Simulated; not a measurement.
# VNi2Sn, r2SCAN: a self-consistent calculation at fixed positions

Program: an electronic-structure code (development build), plane waves with its own PAW datasets. The cell is a known structure type with other elements put in, then strained and with its atoms displaced. It was generated, and needn't be a real material.

## Input

Lengths are in Å, energies in eV and positions fractional. Keys for the starting density, mixing and convergence are left out.

```yaml
crystal:
  lattice:
    - [0.00583, 3.088258, 3.098167]
    - [3.077022, 0.0086, 3.095398]
    - [3.096112, 3.104578, -0.01049]
  atoms:
    - { symbol: V, position: [0.497108, 0.456806, 0.52169] }
    - { symbol: Ni, position: [0.244385, 0.237928, 0.258199] }
    - { symbol: Ni, position: [0.804117, 0.758524, 0.770485] }
    - { symbol: Sn, position: [0.004463, 0.981336, 0.995757] }
kpoints:
  mp_grid: { grid: [5, 5, 5], shift: [0.0, 0.0, 0.5] }
magnetization:
  spin_polarized: false
scf:
  occupations: { method: fermi_dirac }
  lower_state_search: "off"
hamiltonian:
  pseudopotentials: { kind: paw }
  xc: r2scan
basis:
  ecutwfc: 500
```

## Result

- Free energy: -20646.1903 eV per cell, -5161.5476 eV per atom (its zero depends on the PAW datasets)
- Energy extrapolated to zero smearing: -20646.1298 eV per cell
- Valence electrons: 63
- k-points at the start of the run: 63
- Spin: not polarised

Electrons near each atom are the smooth valence density's integral over a sphere (radii in Å: V 1.40, Ni 1.38, Sn 1.40). The spheres may overlap, only waves up to 11 Å⁻¹ are summed, and the values aren't ionic charges.

| Atom | Electrons |
|---|---|
| V 1 | 12.02 |
| Ni 2 | 17.76 |
| Ni 3 | 17.88 |
| Sn 4 | 12.44 |

Long-wave Fourier components of the smooth valence density, as the integral over the cell of the density times exp(-iG·r), in electrons:

| h k l | d, Å | Re | Im |
|---|---|---|---|
| 0 0 1 | 3.589 | 1.27 | 1.42 |
| 1 1 1 | 3.572 | -8.16 | 1.59 |
| 1 0 0 | 3.563 | 5.48 | -1.28 |
| 0 1 0 | 3.559 | 2.23 | -1.39 |
| 1 1 0 | 3.102 | -10.1 | 7.04 |
| 1 0 1 | 3.092 | -9.45 | 5.51 |
| 0 1 1 | 3.084 | -10.8 | 4.56 |
| 0 1 -1 | 2.193 | 34.0 | 5.28 |
| 1 1 2 | 2.192 | 32.3 | -5.82 |
| 1 0 -1 | 2.192 | 34.3 | -0.75 |
| 2 1 1 | 2.187 | 30.4 | -5.92 |
| 1 2 1 | 2.182 | 31.9 | -0.71 |
| 1 -1 0 | 2.175 | 33.7 | -6.01 |
| 1 1 -1 | 1.874 | 4.27 | -2.09 |

This state isn't known to be the ground state. Spin polarisation was switched off, and a magnetic state may lie much lower.
